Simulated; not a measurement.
# YbC, a composed functional: a self-consistent calculation at fixed positions

Program: an electronic-structure code (development build), plane waves with its own PAW datasets. The cell is a known structure type with other elements put in, at an estimated volume. It was generated, and needn't be a real material.

## Input

Lengths are in Å, energies in eV and positions fractional. Keys for the starting density, mixing and convergence are left out.

```yaml
crystal:
  lattice:
    - [1.60576746, 2.78126654, 0.0]
    - [-1.60576746, 2.78126654, 0.0]
    - [0.0, 0.0, 3.13751334]
  atoms:
    - { symbol: Yb, position: [0.0, 0.0, 0.0] }
    - { symbol: C, position: [0.66667, 0.66666, 0.5] }
kpoints:
  mp_grid: { grid: [6, 6, 6], shift: [0.0, 0.0, 0.5] }
magnetization:
  spin_polarized: false
scf:
  occupations: { method: fermi_dirac }
  lower_state_search: "off"
hamiltonian:
  pseudopotentials: { kind: paw }
  xc:
    exchange: { pbe: { weight: 1.0, kappa: 0.652, mu: 0.2252 } }
    correlation: lyp
basis:
  ecutwfc: 420
```

## Result

- Free energy: -14035.5739 eV per cell, -7017.7869 eV per atom (its zero depends on the PAW datasets)
- Energy extrapolated to zero smearing: -14035.5223 eV per cell
- Valence electrons: 28
- k-points at the start of the run: 21
- Spin: not polarised

Electrons near each atom are the smooth valence density's integral over a sphere (radii in Å: Yb 1.40, C 1.06). The spheres may overlap, only waves up to 11 Å⁻¹ are summed, and the values aren't ionic charges.

| Atom | Electrons |
|---|---|
| Yb 1 | 22.39 |
| C 2 | 3.68 |

Long-wave Fourier components of the smooth valence density, as its integral over the cell times exp(-iG·r), in electrons:

| h k l | d, Å | Re | Im |
|---|---|---|---|
| 0 0 1 | 3.138 | 14.2 | 0.00 |
| 0 1 0 | 2.781 | 14.5 | 1.99 |
| 1 0 0 | 2.781 | 14.5 | 1.99 |
| 1 1 0 | 2.781 | 14.5 | -1.99 |
| 0 1 1 | 2.081 | 13.0 | -1.06 |
| 0 1 -1 | 2.081 | 13.0 | -1.06 |
| 1 0 1 | 2.081 | 13.0 | -1.06 |
| 1 0 -1 | 2.081 | 13.0 | -1.06 |
| 1 1 1 | 2.081 | 13.0 | 1.06 |
| 1 1 -1 | 2.081 | 13.0 | 1.06 |
| 1 2 0 | 1.606 | 9.44 | 0.00 |
| 1 -1 0 | 1.606 | 9.44 | 0.00 |
| 2 1 0 | 1.606 | 9.44 | 0.00 |
| 0 0 2 | 1.569 | 8.95 | 0.00 |

This state isn't known to be the ground state.
